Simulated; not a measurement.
# In2Au4Tm2, PBE: a self-consistent calculation at fixed positions

Program: an electronic-structure code (development build), plane waves with its own PAW datasets. The cell is a crystal's, with a point defect. It was generated, and needn't be a real material.

## Input

Lengths are in Å, energies in eV and positions fractional. Keys for the starting density, mixing and convergence are left out.

```yaml
crystal:
  lattice:
    - [-3.399965, -0.117441, 3.423198]
    - [3.383726, -0.013002, 3.40696]
    - [0.104438, 6.779719, -0.130443]
  atoms:
    - { symbol: In, position: [0.994982, 0.517423, 0.245673] }
    - { symbol: Au, position: [0.470126, 0.003004, 0.757409] }
    - { symbol: Au, position: [0.989705, 0.513714, 0.799239] }
    - { symbol: Au, position: [0.437881, 0.985939, 0.253336] }
    - { symbol: Tm, position: [0.991684, 0.017618, 0.511588] }
    - { symbol: Tm, position: [0.457856, 0.51845, 0.9916] }
    - { symbol: Au, position: [0.006572, 0.985225, 0.012713] }
    - { symbol: In, position: [0.462034, 0.527136, 0.480295] }
kpoints:
  mp_grid: { grid: [4, 4, 3], shift: [0.5, 0.0, 0.0] }
magnetization:
  spin_polarized: false
scf:
  occupations: { method: fermi_dirac }
  lower_state_search: "off"
hamiltonian:
  pseudopotentials: { kind: paw }
  xc: pbe
basis:
  ecutwfc: 420
```

## Result

- Free energy: -89618.4357 eV per cell, -11202.3045 eV per atom (its zero depends on the PAW datasets)
- Energy extrapolated to zero smearing: -89618.0515 eV per cell
- Valence electrons: 148
- k-points at the start of the run: 24
- Spin: not polarised

Electrons near each atom are the smooth valence density's integral over a sphere (radii in Å: In 1.40, Au 1.40, Tm 1.40). The spheres may overlap, only waves up to 11 Å⁻¹ are summed, and the values aren't ionic charges.

| Atom | Electrons |
|---|---|
| In 1 | 11.70 |
| Au 2 | 17.91 |
| Au 3 | 18.02 |
| Au 4 | 18.04 |
| Tm 5 | 21.01 |
| Tm 6 | 21.16 |
| Au 7 | 17.97 |
| In 8 | 11.58 |

Long-wave Fourier components of the smooth valence density, as the integral over the cell of the density times exp(-iG·r), in electrons:

| h k l | d, Å | Re | Im |
|---|---|---|---|
| 0 0 1 | 6.774 | 11.7 | 4.74 |
| 1 0 0 | 4.820 | 2.30 | -14.7 |
| 0 1 0 | 4.802 | 10.9 | 6.81 |
| 1 0 -1 | 4.021 | -4.56 | -7.70 |
| 0 1 -1 | 3.927 | -18.5 | 8.12 |
| 0 1 1 | 3.908 | -15.1 | 0.28 |
| 1 0 1 | 3.840 | -11.5 | 0.04 |
| 1 1 0 | 3.413 | 9.22 | -4.48 |
| 1 -1 0 | 3.391 | 6.64 | 1.00 |
| 0 0 2 | 3.387 | 9.61 | 8.12 |
| 1 1 -1 | 3.096 | 3.12 | 8.39 |
| 1 -1 -1 | 3.070 | 0.51 | 1.95 |
| 1 1 1 | 3.002 | -3.05 | -1.22 |
| 1 -1 1 | 2.995 | -0.92 | -5.54 |

This state isn't known to be the ground state. Spin polarisation was switched off, and a magnetic state may lie much lower.
